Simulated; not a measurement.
# Pt2CdSr2, a composed functional: a self-consistent calculation at fixed positions

Program: an electronic-structure code (development build), plane waves with its own PAW datasets. The cell is strained, with displaced atoms. It was generated, and needn't be a real material.

## Input

Lengths are in Å, energies in eV and positions fractional. Keys for the starting density, mixing and convergence are left out.

```yaml
crystal:
  lattice:
    - [-2.32921, 2.967667, 4.680329]
    - [4.560674, -0.026896, -0.031135]
    - [2.2942, 2.787927, -4.581591]
  atoms:
    - { symbol: Pt, position: [0.72622, 0.488353, 0.718619] }
    - { symbol: Pt, position: [0.275105, 0.489335, 0.278705] }
    - { symbol: Cd, position: [0.036016, 0.990496, 0.006618] }
    - { symbol: Sr, position: [0.702143, 0.207052, 0.318299] }
    - { symbol: Sr, position: [0.287739, 0.795299, 0.735627] }
kpoints:
  mp_grid: { grid: [4, 5, 4], shift: [0.0, 0.5, 0.5] }
magnetization:
  spin_polarized: false
scf:
  occupations: { method: fermi_dirac }
  lower_state_search: "off"
hamiltonian:
  pseudopotentials: { kind: paw }
  xc:
    exchange: { pbe: { weight: 1.0, kappa: 0.71, mu: 0.205 } }
    correlation: pbe
basis:
  ecutwfc: 420
```

## Result

- Free energy: -40306.7344 eV per cell, -8061.3469 eV per atom (its zero depends on the PAW datasets)
- Energy extrapolated to zero smearing: -40306.6949 eV per cell
- Valence electrons: 76
- k-points at the start of the run: 40
- Spin: not polarised

Electrons near each atom are the smooth valence density's integral over a sphere (radii in Å: Pt 1.40, Cd 1.40, Sr 1.40). The spheres may overlap, only waves up to 11 Å⁻¹ are summed, and the values aren't ionic charges.

| Atom | Electrons |
|---|---|
| Pt 1 | 16.99 |
| Pt 2 | 17.03 |
| Cd 3 | 18.90 |
| Sr 4 | 8.11 |
| Sr 5 | 8.12 |

Long-wave Fourier components of the smooth valence density, as its integral over the cell times exp(-iG·r), in electrons:

| h k l | d, Å | Re | Im |
|---|---|---|---|
| 1 0 0 | 4.957 | 8.24 | -3.94 |
| 0 0 1 | 4.810 | 7.75 | -0.13 |
| 1 0 -1 | 4.613 | 33.9 | -5.83 |
| 1 -1 -1 | 4.110 | -8.77 | -0.94 |
| 0 1 0 | 4.067 | -7.92 | -1.00 |
| 1 -1 0 | 3.594 | 6.87 | -4.93 |
| 0 1 1 | 3.554 | 8.68 | 2.58 |
| 2 -1 -1 | 2.879 | 21.5 | -4.35 |
| 1 0 1 | 2.876 | 1.70 | -4.77 |
| 1 1 0 | 2.829 | 23.3 | -1.76 |
| 1 -1 -2 | 2.801 | 24.0 | -0.30 |
| 0 1 -1 | 2.793 | 23.6 | 2.68 |
| 2 0 -1 | 2.751 | 15.0 | -3.65 |
| 1 0 -2 | 2.675 | 13.2 | 0.35 |

This state isn't known to be the ground state.
